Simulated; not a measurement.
# P2Na4Hg, PBEsol with spin-orbit coupling: a self-consistent calculation at fixed positions

Program: an electronic-structure code (development build), plane waves with its own PAW datasets. The cell is a crystal's, with a point defect. It was generated, and needn't be a real material.

## Input

Lengths are in Å, energies in eV and positions fractional. Keys for the starting density, mixing and convergence are left out.

```yaml
crystal:
  lattice:
    - [5.059338, 0.037401, 0.001176]
    - [-2.497279, 4.44063, 0.055442]
    - [-0.019602, -2.863301, 8.384428]
  atoms:
    - { symbol: P, position: [0.219023, 0.413765, 0.634479] }
    - { symbol: Na, position: [0.770139, 0.57303, 0.375503] }
    - { symbol: Hg, position: [0.982943, 0.994538, 0.998202] }
    - { symbol: Na, position: [0.106225, 0.193346, 0.281265] }
    - { symbol: P, position: [0.916605, 0.814328, 0.716869] }
    - { symbol: Na, position: [0.382667, 0.791454, 0.198913] }
    - { symbol: Na, position: [0.606261, 0.183147, 0.788581] }
kpoints:
  mp_grid: { grid: [4, 4, 2], shift: [0.0, 0.0, 0.0] }
magnetization:
  noncollinear: true
  spin_orbit: true
scf:
  occupations: { method: fermi_dirac }
hamiltonian:
  pseudopotentials: { kind: paw_fr }
  xc: pbesol
basis:
  ecutwfc: 420
```

## Result

- Free energy: -21089.2469 eV per cell, -3012.7496 eV per atom (its zero depends on the PAW datasets)
- Energy extrapolated to zero smearing: -21089.1942 eV per cell
- Valence electrons: 66
- k-points at the start of the run: 20
- Spin: spinor wavefunctions, with every site's spin moment under 0.01 μB

Electrons near each atom are the smooth valence density's integral over a sphere (radii in Å: P 1.39, Na 1.40, Hg 1.40). The spheres may overlap, only waves up to 11 Å⁻¹ are summed, and the values aren't ionic charges.

| Atom | Electrons |
|---|---|
| P 1 | 3.93 |
| Na 2 | 8.26 |
| Hg 3 | 18.72 |
| Na 4 | 8.59 |
| P 5 | 4.23 |
| Na 6 | 8.26 |
| Na 7 | 8.24 |

Long-wave Fourier components of the smooth valence density, as its integral over the cell times exp(-iG·r), in electrons:

| h k l | d, Å | Re | Im |
|---|---|---|---|
| 0 0 1 | 8.420 | 11.9 | -6.20 |
| 1 0 0 | 4.371 | 14.4 | 2.57 |
| 0 1 -1 | 4.371 | 15.6 | -1.98 |
| 1 -1 0 | 4.317 | 15.2 | -0.36 |
| 0 1 0 | 4.238 | 15.1 | -1.64 |
| 0 0 2 | 4.210 | -6.83 | 5.27 |
| 1 0 -1 | 4.162 | 17.3 | 2.30 |
| 1 -1 1 | 4.116 | 13.3 | -0.94 |
| 1 0 1 | 3.648 | 1.24 | -5.74 |
| 1 -1 -1 | 3.616 | 1.64 | 9.72 |
| 0 1 -2 | 3.599 | 1.10 | 8.24 |
| 0 1 1 | 3.386 | 27.0 | 3.08 |
| 1 0 -2 | 3.309 | 27.0 | 2.04 |
| 1 -1 2 | 3.286 | 26.5 | 2.35 |

This state isn't known to be the ground state.
